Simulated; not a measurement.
# ZnO4C4H4, PBE: a self-consistent calculation at fixed positions

Program: an electronic-structure code (development build), plane waves with its own PAW datasets. The cell is strained, with displaced atoms. It was generated, and needn't be a real material.

## Input

Lengths are in Å, energies in eV and positions fractional. Keys for the starting density, mixing and convergence are left out.

```yaml
crystal:
  lattice:
    - [3.785782, 2.980467, 0.01381]
    - [3.761329, -2.949473, 0.013744]
    - [1.953684, 0.008046, -5.872363]
  atoms:
    - { symbol: Zn, position: [0.986635, 0.979706, 0.005018] }
    - { symbol: O, position: [0.830969, 0.196185, 0.739723] }
    - { symbol: O, position: [0.813169, 0.198181, 0.247225] }
    - { symbol: C, position: [0.399483, 0.427411, 0.591612] }
    - { symbol: C, position: [0.594443, 0.635265, 0.407038] }
    - { symbol: H, position: [0.221467, 0.538101, 0.675281] }
    - { symbol: H, position: [0.480568, 0.765974, 0.323892] }
    - { symbol: H, position: [0.296862, 0.311652, 0.499226] }
    - { symbol: H, position: [0.731259, 0.720098, 0.487129] }
    - { symbol: C, position: [0.533663, 0.20076, 0.763078] }
    - { symbol: C, position: [0.835098, 0.459769, 0.231616] }
    - { symbol: O, position: [0.432182, 0.011012, 0.907259] }
    - { symbol: O, position: [0.983598, 0.59971, 0.105759] }
kpoints:
  mp_grid: { grid: [4, 4, 3], shift: [0.0, 0.0, 0.5] }
magnetization:
  spin_polarized: false
scf:
  occupations: { method: fermi_dirac }
  lower_state_search: "off"
hamiltonian:
  pseudopotentials: { kind: paw }
  xc: pbe
basis:
  ecutwfc: 420
```

## Result

- Free energy: -6652.7587 eV per cell, -511.7507 eV per atom (its zero depends on the PAW datasets)
- Energy extrapolated to zero smearing: -6652.7587 eV per cell
- Valence electrons: 56
- k-points at the start of the run: 26
- Spin: not polarised

Electrons near each atom are the smooth valence density's integral over a sphere (radii in Å: Zn 1.40, O 0.95, C 1.06, H 0.66). The spheres may overlap, only waves up to 11 Å⁻¹ are summed, and the values aren't ionic charges.

| Atom | Electrons |
|---|---|
| Zn 1 | 12.08 |
| O 2 | 5.80 |
| O 3 | 6.00 |
| C 4 | 4.74 |
| C 5 | 4.72 |
| H 6 | 1.01 |
| H 7 | 1.20 |
| H 8 | 0.81 |
| H 9 | 0.85 |
| C 10 | 5.43 |
| C 11 | 6.20 |
| O 12 | 6.03 |
| O 13 | 6.29 |

Long-wave Fourier components of the smooth valence density, as its integral over the cell times exp(-iG·r), in electrons:

| h k l | d, Å | Re | Im |
|---|---|---|---|
| 0 0 1 | 5.880 | 11.6 | -0.77 |
| 1 0 0 | 4.587 | 7.42 | 11.0 |
| 0 1 0 | 4.552 | 6.29 | -7.60 |
| 1 0 1 | 4.028 | 20.2 | -8.57 |
| 0 1 1 | 4.004 | 21.2 | 9.36 |
| 1 1 1 | 3.601 | -4.75 | 3.19 |
| 1 1 0 | 3.585 | 9.35 | 1.43 |
| 1 0 -1 | 3.310 | 7.42 | 7.48 |
| 0 1 -1 | 3.297 | 7.64 | -4.66 |
| 1 -1 0 | 2.965 | -2.04 | -0.06 |
| 0 0 2 | 2.940 | 0.70 | -1.47 |
| 1 0 2 | 2.736 | 3.38 | -18.6 |
| 1 1 2 | 2.729 | 4.72 | 0.77 |
| 0 1 2 | 2.728 | 5.22 | 19.3 |

This state isn't known to be the ground state.
